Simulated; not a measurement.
# K2NiO2, a composed functional: a self-consistent calculation at fixed positions

Program: an electronic-structure code (development build), plane waves with its own PAW datasets. The cell is strained, with displaced atoms. It was generated, and needn't be a real material.

## Input

Lengths are in Å, energies in eV and positions fractional. Keys for the starting density, mixing and convergence are left out.

```yaml
crystal:
  lattice:
    - [0.065305, 3.989121, -0.00408]
    - [3.966187, 0.065305, -0.06708]
    - [2.124682, 2.033839, -6.492902]
  atoms:
    - { symbol: K, position: [0.636254, 0.659078, 0.694603], spin: 0.0 }
    - { symbol: K, position: [0.33554, 0.345522, 0.309675], spin: 0.0 }
    - { symbol: Ni, position: [0.988596, 0.988777, 0.01199], spin: 2.0 }
    - { symbol: O, position: [0.873696, 0.870787, 0.267162], spin: 0.0 }
    - { symbol: O, position: [0.128538, 0.127056, 0.73261], spin: 0.0 }
kpoints:
  mp_grid: { grid: [3, 3, 2], shift: [0, 0, 0] }
magnetization:
  spin_polarized: true
scf:
  occupations: { method: fermi_dirac, width: 0.0141 }
hamiltonian:
  pseudopotentials: { kind: paw }
  xc:
    exchange: pbe
    correlation: pbe
    exx: { coeff: 0.316, omega: 0.338 }
basis:
  ecutwfc: 420
```

## Result

The hybrid ran on the mesh above. Its free energy and density were then corrected to a 5×5×3 mesh, by adding the change that a PBE run showed between the two meshes.

- Free energy: -10050.6176 eV per cell, -2010.1235 eV per atom (its zero depends on the PAW datasets)
- Valence electrons: 48
- k-points at the start of the run: 10
- Spin: collinear
- Total spin moment of the cell: about 2.0 μB

Electrons near each atom are the smooth valence density's integral over a sphere (radii in Å: K 1.40, Ni 1.38, O 0.95). The spheres may overlap, only waves up to 11 Å⁻¹ are summed, and the values aren't ionic charges. The spin moments are the program's own, from other spheres that don't overlap.

| Atom | Electrons | Spin moment, μB |
|---|---|---|
| K 1 | 7.86 | 0.00 |
| K 2 | 7.85 | 0.00 |
| Ni 3 | 18.40 | 1.45 |
| O 4 | 5.73 | 0.26 |
| O 5 | 5.62 | 0.23 |

Long-wave Fourier components of the smooth valence density, as its integral over the cell times exp(-iG·r), in electrons:

| h k l | d, Å | Re | Im |
|---|---|---|---|
| 0 0 1 | 6.455 | 9.92 | -1.13 |
| 0 1 1 | 3.825 | 14.4 | 0.19 |
| 1 0 1 | 3.811 | 14.8 | -0.59 |
| 1 0 0 | 3.809 | 14.9 | 0.37 |
| 0 1 0 | 3.753 | 15.2 | 1.17 |
| 0 0 2 | 3.227 | -3.86 | -1.92 |
| 0 1 2 | 2.965 | 15.5 | -1.54 |
| 1 0 2 | 2.927 | 15.4 | -0.42 |
| 1 0 -1 | 2.923 | 15.6 | 2.97 |
| 0 1 -1 | 2.867 | 15.5 | 1.87 |
| 1 1 1 | 2.858 | 31.5 | 1.46 |
| 1 -1 0 | 2.766 | 30.7 | 0.85 |
| 1 1 2 | 2.638 | 7.84 | -0.28 |
| 1 1 0 | 2.589 | 8.89 | 1.55 |

This state isn't known to be the ground state.
